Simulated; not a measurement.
# B2Tb, PBE: a self-consistent calculation at fixed positions

Program: an electronic-structure code (development build), plane waves with its own PAW datasets. The cell is strained, with displaced atoms. It was generated, and needn't be a real material.

## Input

Lengths are in Å, energies in eV and positions fractional. Keys for the starting density, mixing and convergence are left out.

```yaml
crystal:
  lattice:
    - [3.298918, 0.016417, 0.022863]
    - [-1.635242, 2.814532, -0.011969]
    - [0.026972, -0.000733, 3.876729]
  atoms:
    - { symbol: B, position: [0.343139, 0.666413, 0.502982] }
    - { symbol: B, position: [0.68998, 0.342164, 0.495741] }
    - { symbol: Tb, position: [0.006723, 0.010566, 0.998299] }
kpoints:
  mp_grid: { grid: [6, 6, 5], shift: [0.5, 0.5, 0.5] }
magnetization:
  spin_polarized: false
scf:
  occupations: { method: fermi_dirac }
  lower_state_search: "off"
hamiltonian:
  pseudopotentials: { kind: paw }
  xc: pbe
basis:
  ecutwfc: 420
```

## Result

- Free energy: -10251.9348 eV per cell, -3417.3116 eV per atom (its zero depends on the PAW datasets)
- Energy extrapolated to zero smearing: -10251.5943 eV per cell
- Valence electrons: 25
- k-points at the start of the run: 90
- Spin: not polarised

Electrons near each atom are the smooth valence density's integral over a sphere (radii in Å: B 1.15, Tb 1.40). The spheres may overlap, only waves up to 11 Å⁻¹ are summed, and the values aren't ionic charges.

| Atom | Electrons |
|---|---|
| B 1 | 2.94 |
| B 2 | 2.94 |
| Tb 3 | 17.10 |

Long-wave Fourier components of the smooth valence density, as the integral over the cell of the density times exp(-iG·r), in electrons:

| h k l | d, Å | Re | Im |
|---|---|---|---|
| 0 0 1 | 3.876 | 9.95 | 0.13 |
| 1 0 0 | 2.861 | 9.97 | -0.34 |
| 1 -1 0 | 2.836 | 9.77 | 0.38 |
| 0 1 0 | 2.823 | 9.68 | -0.70 |
| 1 0 1 | 2.315 | 9.91 | -0.37 |
| 1 -1 1 | 2.302 | 9.86 | 0.25 |
| 1 0 -1 | 2.289 | 9.69 | -0.55 |
| 0 1 -1 | 2.282 | 9.82 | -0.71 |
| 0 1 1 | 2.281 | 9.76 | -0.52 |
| 1 -1 -1 | 2.276 | 9.79 | 0.05 |
| 0 0 2 | 1.938 | 8.05 | 0.16 |
| 2 -1 0 | 1.649 | 5.82 | -0.14 |
| 1 1 0 | 1.642 | 5.73 | -0.63 |
| 1 -2 0 | 1.627 | 5.65 | 0.48 |

This state isn't known to be the ground state. Spin polarisation was switched off, and a magnetic state may lie much lower.
